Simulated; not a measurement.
# Sr2BiSbO6, PBE with spin-orbit coupling: a self-consistent calculation at fixed positions

Program: an electronic-structure code (development build), plane waves with its own PAW datasets. The cell is a known structure type with other elements put in, then strained and with its atoms displaced. It was generated, and needn't be a real material.

## Input

Lengths are in Å, energies in eV and positions fractional. Keys for the starting density, mixing and convergence are left out.

```yaml
crystal:
  lattice:
    - [-4.381152, 4.260783, 0.001593]
    - [4.342066, -0.037493, 4.259937]
    - [4.320792, 4.200423, -0.016219]
  atoms:
    - { symbol: Sr, position: [0.257676, 0.491727, 0.248948] }
    - { symbol: Sr, position: [0.757188, 0.50691, 0.74573] }
    - { symbol: Bi, position: [0.002515, 0.999741, 0.998889] }
    - { symbol: Sb, position: [0.489461, 0.99863, 0.500141] }
    - { symbol: O, position: [0.736483, 0.003477, 0.26578] }
    - { symbol: O, position: [0.274229, 0.008715, 0.267017] }
    - { symbol: O, position: [0.266127, 0.001337, 0.736689] }
    - { symbol: O, position: [0.739806, 0.007843, 0.724284] }
    - { symbol: O, position: [0.262802, 0.532308, 0.732212] }
    - { symbol: O, position: [0.729176, 0.469862, 0.264579] }
kpoints:
  mp_grid: { grid: [4, 4, 4], shift: [0.0, 0.5, 0.5] }
magnetization:
  noncollinear: true
  spin_orbit: true
scf:
  occupations: { method: fermi_dirac }
hamiltonian:
  pseudopotentials: { kind: paw_fr }
  xc: pbe
basis:
  ecutwfc: 420
```

## Result

- Free energy: -29423.2709 eV per cell, -2942.3271 eV per atom (its zero depends on the PAW datasets)
- Energy extrapolated to zero smearing: -29423.2709 eV per cell
- Valence electrons: 86
- k-points at the start of the run: 32
- Spin: spinor wavefunctions, with every site's spin moment under 0.01 μB

Electrons near each atom are the smooth valence density's integral over a sphere (radii in Å: Sr 1.40, Bi 1.40, Sb 1.40, O 0.95). The spheres may overlap, only waves up to 11 Å⁻¹ are summed, and the values aren't ionic charges.

| Atom | Electrons |
|---|---|
| Sr 1 | 7.91 |
| Sr 2 | 7.91 |
| Bi 3 | 12.80 |
| Sb 4 | 13.94 |
| O 5 | 5.64 |
| O 6 | 5.74 |
| O 7 | 5.68 |
| O 8 | 5.67 |
| O 9 | 5.69 |
| O 10 | 5.68 |

Long-wave Fourier components of the smooth valence density, as its integral over the cell times exp(-iG·r), in electrons:

| h k l | d, Å | Re | Im |
|---|---|---|---|
| 1 0 0 | 4.969 | -3.77 | -0.87 |
| 1 -1 0 | 4.967 | -2.94 | -0.92 |
| 0 0 1 | 4.934 | -4.14 | 0.03 |
| 0 1 1 | 4.910 | -4.55 | 0.05 |
| 1 -1 -1 | 4.351 | 19.6 | 1.15 |
| 0 1 0 | 4.269 | 19.4 | -0.60 |
| 1 0 1 | 4.230 | 19.5 | 1.38 |
| 2 -1 0 | 3.054 | 17.2 | 0.77 |
| 1 0 -1 | 3.053 | 17.3 | -0.97 |
| 1 -2 -1 | 3.041 | 17.2 | -0.68 |
| 0 1 2 | 3.012 | 17.2 | 0.90 |
| 1 -1 1 | 3.010 | 17.1 | -0.62 |
| 1 1 1 | 3.000 | 17.1 | 0.42 |
| 2 -1 -1 | 2.625 | 0.04 | -1.30 |

This state isn't known to be the ground state.
